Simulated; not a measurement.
# SrF6Cr, PBE +U: a self-consistent calculation at fixed positions

Program: an electronic-structure code (development build), plane waves with its own PAW datasets. The cell is strained, with displaced atoms. It was generated, and needn't be a real material.

## Input

Lengths are in Å, energies in eV and positions fractional. Keys for the starting density, mixing and convergence are left out.

```yaml
crystal:
  lattice:
    - [3.697193, 2.065063, 2.191342]
    - [-3.828205, 2.117481, 2.34788]
    - [-0.02011, -4.172769, 2.260843]
  atoms:
    - { symbol: Sr, position: [0.508645, 0.523089, 0.522241] }
    - { symbol: F, position: [0.261695, 0.879223, 0.258169] }
    - { symbol: F, position: [0.26145, 0.254009, 0.898232] }
    - { symbol: F, position: [0.878804, 0.264862, 0.27034] }
    - { symbol: F, position: [0.738626, 0.121623, 0.738916] }
    - { symbol: F, position: [0.113528, 0.722898, 0.736474] }
    - { symbol: F, position: [0.762123, 0.760382, 0.115614] }
    - { symbol: Cr, position: [0.014659, 0.998132, 0.976098] }
kpoints:
  mp_grid: { grid: [4, 4, 4], shift: [0.0, 0.0, 0.5] }
magnetization:
  spin_polarized: true
scf:
  occupations: { method: fermi_dirac, width: 0.0102 }
hamiltonian:
  pseudopotentials: { kind: paw }
  xc: pbe
  hubbard:
    projectors: all-electron-ortho-atomic
    sites: [{ species: Cr, l: d, u: 3.01, j: 0.89 }]
basis:
  ecutwfc: 420
```

## Result

- Free energy: -11776.8787 eV per cell, -1472.1098 eV per atom (its zero depends on the PAW datasets)
- Energy extrapolated to zero smearing: -11776.8787 eV per cell
- Valence electrons: 66
- k-points at the start of the run: 32
- Spin: collinear
- Total spin moment of the cell: about 2.0 μB

Electrons near each atom are the smooth valence density's integral over a sphere (radii in Å: Sr 1.40, F 0.96, Cr 1.40). The spheres may overlap, only waves up to 11 Å⁻¹ are summed, and the values aren't ionic charges. The spin moments are the program's own, from other spheres that don't overlap.

| Atom | Electrons | Spin moment, μB |
|---|---|---|
| Sr 1 | 7.89 | 0.00 |
| F 2 | 6.71 | 0.01 |
| F 3 | 6.78 | 0.01 |
| F 4 | 6.67 | 0.00 |
| F 5 | 6.71 | 0.02 |
| F 6 | 6.73 | 0.03 |
| F 7 | 6.73 | 0.01 |
| Cr 8 | 15.32 | 1.45 |

Eigenvalues of the Hubbard occupation matrices (spin up; spin down):

- Cr 8 3d: 0.30 0.32 0.35 0.97 0.98; 0.13 0.15 0.24 0.29 0.32

Long-wave Fourier components of the smooth valence density, as its integral over the cell times exp(-iG·r), in electrons:

| h k l | d, Å | Re | Im |
|---|---|---|---|
| 0 1 0 | 4.785 | 12.5 | 1.02 |
| 0 0 1 | 4.600 | 12.1 | 2.08 |
| 1 0 0 | 4.582 | 13.1 | -0.35 |
| 1 -1 0 | 3.760 | 9.66 | -0.74 |
| 0 1 -1 | 3.673 | 11.5 | -0.56 |
| 1 0 -1 | 3.629 | 10.8 | -2.18 |
| 0 1 1 | 3.047 | 17.0 | -0.58 |
| 1 1 0 | 2.990 | 15.9 | -0.03 |
| 1 0 1 | 2.964 | 15.9 | -1.22 |
| 1 -1 -1 | 2.938 | 14.2 | -3.34 |
| 1 -1 1 | 2.885 | 13.9 | -0.29 |
| 1 1 -1 | 2.847 | 11.7 | -0.55 |
| 0 2 0 | 2.393 | -6.99 | -0.65 |
| 1 -2 0 | 2.349 | -9.56 | -1.43 |

This state isn't known to be the ground state.
